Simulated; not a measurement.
# Ni6V2, a composed functional: a self-consistent calculation at fixed positions

Program: an electronic-structure code (development build), plane waves with its own PAW datasets. The cell is a slab in vacuum. It was generated, and needn't be a real material.

## Input

Lengths are in Å, energies in eV and positions fractional. Keys for the starting density, mixing and convergence are left out.

```yaml
crystal:
  lattice:
    - [3.548042, 0.0, 0.0]
    - [0.038159, -3.42306, 0.0]
    - [0.0, 0.0, 14.56835]
  atoms:
    - { symbol: Ni, position: [0.627763, 0.718459, 0.05389] }
    - { symbol: Ni, position: [0.09458, 0.22792, 0.308028] }
    - { symbol: V, position: [0.118968, 0.171781, 0.062708] }
    - { symbol: V, position: [0.598706, 0.609389, 0.295004] }
    - { symbol: Ni, position: [0.605806, 0.182854, 0.170415] }
    - { symbol: Ni, position: [0.117984, 0.737144, 0.416451] }
    - { symbol: Ni, position: [0.155534, 0.643371, 0.185062] }
    - { symbol: Ni, position: [0.646215, 0.219712, 0.412933] }
kpoints:
  mp_grid: { grid: [5, 5, 1], shift: [0.5, 0.5, 0.0] }
magnetization:
  spin_polarized: false
scf:
  occupations: { method: fermi_dirac, width: 0.0368 }
  lower_state_search: "off"
hamiltonian:
  pseudopotentials: { kind: paw }
  xc: { exchange: pbe, correlation: lda }
basis:
  ecutwfc: 420
```

## Result

- Free energy: -41090.8062 eV per cell, -5136.3508 eV per atom (its zero depends on the PAW datasets)
- Energy extrapolated to zero smearing: -41090.7864 eV per cell
- Valence electrons: 134
- k-points at the start of the run: 13
- Spin: not polarised

Electrons near each atom are the smooth valence density's integral over a sphere (radii in Å: Ni 1.38, V 1.40). The spheres may overlap, only waves up to 11 Å⁻¹ are summed, and the values aren't ionic charges.

| Atom | Electrons |
|---|---|
| Ni 1 | 17.87 |
| Ni 2 | 18.45 |
| V 3 | 12.38 |
| V 4 | 12.96 |
| Ni 5 | 18.30 |
| Ni 6 | 17.81 |
| Ni 7 | 18.26 |
| Ni 8 | 17.98 |

Long-wave Fourier components of the smooth valence density, as the integral over the cell of the density times exp(-iG·r), in electrons:

| h k l | d, Å | Re | Im |
|---|---|---|---|
| 0 0 1 | 14.568 | 3.63 | -89.5 |
| 0 0 2 | 7.284 | -5.74 | 1.81 |
| 0 0 3 | 4.856 | 4.93 | -34.5 |
| 0 0 4 | 3.642 | -14.6 | 5.83 |
| 1 0 0 | 3.548 | -0.28 | 0.11 |
| 1 0 1 | 3.447 | -13.1 | 2.20 |
| 1 0 -1 | 3.447 | -6.05 | 5.25 |
| 0 1 0 | 3.423 | -5.18 | -3.97 |
| 0 1 1 | 3.332 | -7.01 | 13.7 |
| 0 1 -1 | 3.332 | 8.00 | 0.97 |
| 1 0 2 | 3.190 | -2.27 | 19.5 |
| 1 0 -2 | 3.190 | -5.72 | -1.47 |
| 0 1 2 | 3.098 | 15.1 | 10.4 |
| 0 1 -2 | 3.098 | 1.65 | 11.7 |

This state isn't known to be the ground state. Spin polarisation was switched off, and a magnetic state may lie much lower.
